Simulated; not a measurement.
# I4Ta4, PBE with spin-orbit coupling: a self-consistent calculation at fixed positions

Program: an electronic-structure code (development build), plane waves with its own PAW datasets. The cell is a known structure type with other elements put in, then strained and with its atoms displaced. It was generated, and needn't be a real material.

## Input

Lengths are in Å, energies in eV and positions fractional. Keys for the starting density, mixing and convergence are left out.

```yaml
crystal:
  lattice:
    - [-0.026113, 3.871835, -0.010761]
    - [7.116913, -1.983945, -0.062098]
    - [-0.19743, 1.962024, -8.71821]
  atoms:
    - { symbol: I, position: [0.662565, 0.12938, 0.839312] }
    - { symbol: I, position: [0.298457, 0.858845, 0.167104] }
    - { symbol: Ta, position: [0.874291, 0.693308, 0.885561] }
    - { symbol: Ta, position: [0.003869, 0.324679, 0.149004] }
    - { symbol: I, position: [0.141844, 0.770693, 0.544504] }
    - { symbol: I, position: [0.948927, 0.262673, 0.426075] }
    - { symbol: Ta, position: [0.245419, 0.413389, 0.840753] }
    - { symbol: Ta, position: [0.643795, 0.575851, 0.205075] }
kpoints:
  mp_grid: { grid: [5, 3, 2], shift: [0.5, 0.5, 0.0] }
magnetization:
  noncollinear: true
  spin_orbit: true
scf:
  occupations: { method: methfessel_paxton, width: 0.1301 }
hamiltonian:
  pseudopotentials: { kind: paw_fr }
  xc: pbe
basis:
  ecutwfc: 420
```

## Result

- Free energy: -69876.3259 eV per cell, -8734.5407 eV per atom (its zero depends on the PAW datasets)
- Energy extrapolated to zero smearing: -69876.3248 eV per cell
- Valence electrons: 120
- k-points at the start of the run: 16
- Spin: spinor wavefunctions, with every site's spin moment under 0.01 μB

Electrons near each atom are the smooth valence density's integral over a sphere (radii in Å: I 1.40, Ta 1.40). The spheres may overlap, only waves up to 11 Å⁻¹ are summed, and the values aren't ionic charges.

| Atom | Electrons |
|---|---|
| I 1 | 15.16 |
| I 2 | 15.14 |
| Ta 3 | 10.96 |
| Ta 4 | 11.35 |
| I 5 | 15.06 |
| I 6 | 15.18 |
| Ta 7 | 11.16 |
| Ta 8 | 11.22 |

Long-wave Fourier components of the smooth valence density, as its integral over the cell times exp(-iG·r), in electrons:

| h k l | d, Å | Re | Im |
|---|---|---|---|
| 0 0 1 | 8.714 | 12.5 | -6.19 |
| 0 1 0 | 7.103 | -8.10 | 0.54 |
| 0 1 -1 | 5.537 | -7.41 | -5.04 |
| 0 1 1 | 5.475 | -1.03 | 3.54 |
| 0 0 2 | 4.357 | -6.12 | 7.55 |
| 0 1 -2 | 3.733 | -19.9 | 6.17 |
| 0 1 2 | 3.695 | 26.0 | 1.42 |
| 1 -1 1 | 3.671 | 7.86 | 0.14 |
| 1 -1 0 | 3.658 | -24.1 | 4.00 |
| 1 0 1 | 3.642 | -19.6 | 3.77 |
| 1 0 0 | 3.639 | 17.8 | -2.91 |
| 0 2 0 | 3.552 | -27.4 | 6.27 |
| 0 2 -1 | 3.302 | -0.73 | -5.02 |
| 0 2 1 | 3.276 | 30.4 | -1.06 |

This state isn't known to be the ground state.
